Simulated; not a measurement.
# Cr2Te2, LDA +U: a self-consistent calculation at fixed positions

Program: an electronic-structure code (development build), plane waves with its own PAW datasets. The cell is a known structure type with other elements put in, at an estimated volume. It was generated, and needn't be a real material.

## Input

Lengths are in Å, energies in eV and positions fractional. Keys for the starting density, mixing and convergence are left out.

```yaml
crystal:
  lattice:
    - [5.89532791, 2.94766396, 2.94766396]
    - [2.94766396, 5.89532791, 2.94766396]
    - [2.94766396, 2.94766396, 5.89532791]
  atoms:
    - { symbol: Cr, position: [0.0, 0.0, 0.0], spin: 4.0 }
    - { symbol: Cr, position: [0.5, 0.5, 0.5], spin: 4.0 }
    - { symbol: Te, position: [0.25, 0.25, 0.25] }
    - { symbol: Te, position: [0.75, 0.75, 0.75] }
kpoints:
  mp_grid: { grid: [5, 5, 5], shift: [0.0, 0.0, 0.0] }
magnetization:
  spin_polarized: true
scf:
  occupations: { method: fermi_dirac }
hamiltonian:
  pseudopotentials: { kind: paw }
  xc: lda
  hubbard:
    projectors: all-electron-ortho-atomic
    sites: [{ species: Cr, l: d, u_eff: 4.79 }]
basis:
  ecutwfc: 420
```

## Result

- Free energy: -20295.6916 eV per cell, -5073.9229 eV per atom (its zero depends on the PAW datasets)
- Energy extrapolated to zero smearing: -20295.6639 eV per cell
- Valence electrons: 60
- k-points at the start of the run: 19
- Spin: collinear
- Total spin moment of the cell: about 8.1 μB

Electrons near each atom are the smooth valence density's integral over a sphere (radii in Å: Cr 1.40, Te 1.40). The spheres may overlap, only waves up to 11 Å⁻¹ are summed, and the values aren't ionic charges. The spin moments are the program's own, from other spheres that don't overlap.

| Atom | Electrons | Spin moment, μB |
|---|---|---|
| Cr 1 | 12.90 | 4.11 |
| Cr 2 | 12.90 | 4.11 |
| Te 3 | 14.15 | -0.35 |
| Te 4 | 14.15 | -0.35 |

Long-wave Fourier components of the smooth valence density, as its integral over the cell times exp(-iG·r), in electrons:

| h k l | d, Å | Re | Im |
|---|---|---|---|
| 2 2 2 | 3.404 | -0.56 | 0.00 |
| 1 1 0 | 3.404 | -0.57 | 0.00 |
| 0 1 1 | 3.404 | -0.57 | 0.00 |
| 1 0 1 | 3.404 | -0.57 | 0.00 |
| 2 1 1 | 2.948 | 37.0 | 0.00 |
| 1 1 2 | 2.948 | 37.0 | 0.00 |
| 1 2 1 | 2.948 | 37.0 | 0.00 |
| 3 2 3 | 2.084 | 26.7 | 0.00 |
| 3 3 2 | 2.084 | 26.7 | 0.00 |
| 2 3 3 | 2.084 | 26.7 | 0.00 |
| 1 0 -1 | 2.084 | 26.7 | 0.00 |
| 1 -1 0 | 2.084 | 26.7 | 0.00 |
| 0 1 -1 | 2.084 | 26.7 | 0.00 |
| 4 3 3 | 1.778 | 1.68 | 0.00 |

This state isn't known to be the ground state.
